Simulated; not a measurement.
# Fe2I4, r2SCAN: a self-consistent calculation at fixed positions

Program: an electronic-structure code (development build), plane waves with its own PAW datasets. The cell is strained, with displaced atoms. It was generated, and needn't be a real material.

## Input

Lengths are in Å, energies in eV and positions fractional. Keys for the starting density, mixing and convergence are left out.

```yaml
crystal:
  lattice:
    - [6.083023, 3.597725, -0.017068]
    - [-1.996821, 3.544286, 0.011709]
    - [-0.02404, 0.00871, 6.722463]
  atoms:
    - { symbol: Fe, position: [0.035545, 0.948508, 0.008895] }
    - { symbol: Fe, position: [0.555498, 0.520766, 0.019038] }
    - { symbol: I, position: [0.168343, 0.632451, 0.225492] }
    - { symbol: I, position: [0.646122, 0.984823, 0.286916] }
    - { symbol: I, position: [0.348244, 0.947365, 0.770278] }
    - { symbol: I, position: [0.857801, 0.487112, 0.770247] }
kpoints:
  mp_grid: { grid: [3, 5, 3], shift: [0.5, 0.5, 0.5] }
magnetization:
  spin_polarized: false
scf:
  occupations: { method: gaussian, width: 0.122 }
  lower_state_search: "off"
hamiltonian:
  pseudopotentials: { kind: paw }
  xc: r2scan
basis:
  ecutwfc: 500
```

## Result

- Free energy: -39080.5754 eV per cell, -6513.4292 eV per atom (its zero depends on the PAW datasets)
- Energy extrapolated to zero smearing: -39080.5754 eV per cell
- Valence electrons: 100
- k-points at the start of the run: 23
- Spin: not polarised

Electrons near each atom are the smooth valence density's integral over a sphere (radii in Å: Fe 1.40, I 1.40). The spheres may overlap, only waves up to 11 Å⁻¹ are summed, and the values aren't ionic charges.

| Atom | Electrons |
|---|---|
| Fe 1 | 15.66 |
| Fe 2 | 15.11 |
| I 3 | 15.31 |
| I 4 | 15.07 |
| I 5 | 15.07 |
| I 6 | 15.08 |

Long-wave Fourier components of the smooth valence density, as its integral over the cell times exp(-iG·r), in electrons:

| h k l | d, Å | Re | Im |
|---|---|---|---|
| 1 0 0 | 7.066 | -0.51 | 0.05 |
| 0 0 1 | 6.722 | 32.1 | -2.29 |
| 1 0 -1 | 4.882 | 3.87 | -5.65 |
| 1 0 1 | 4.858 | 3.28 | 0.13 |
| 0 1 0 | 4.067 | 2.83 | 19.4 |
| 1 1 0 | 3.557 | 9.38 | -5.67 |
| 2 0 0 | 3.533 | 5.41 | -12.2 |
| 1 -1 0 | 3.493 | -11.7 | -11.8 |
| 0 1 1 | 3.489 | 2.69 | 3.73 |
| 0 1 -1 | 3.471 | -11.3 | 10.2 |
| 0 0 2 | 3.361 | -18.0 | 2.96 |
| 1 1 1 | 3.148 | 58.3 | -13.8 |
| 1 1 -1 | 3.141 | -12.4 | 0.15 |
| 2 0 -1 | 3.134 | 58.2 | -9.80 |

This state isn't known to be the ground state.
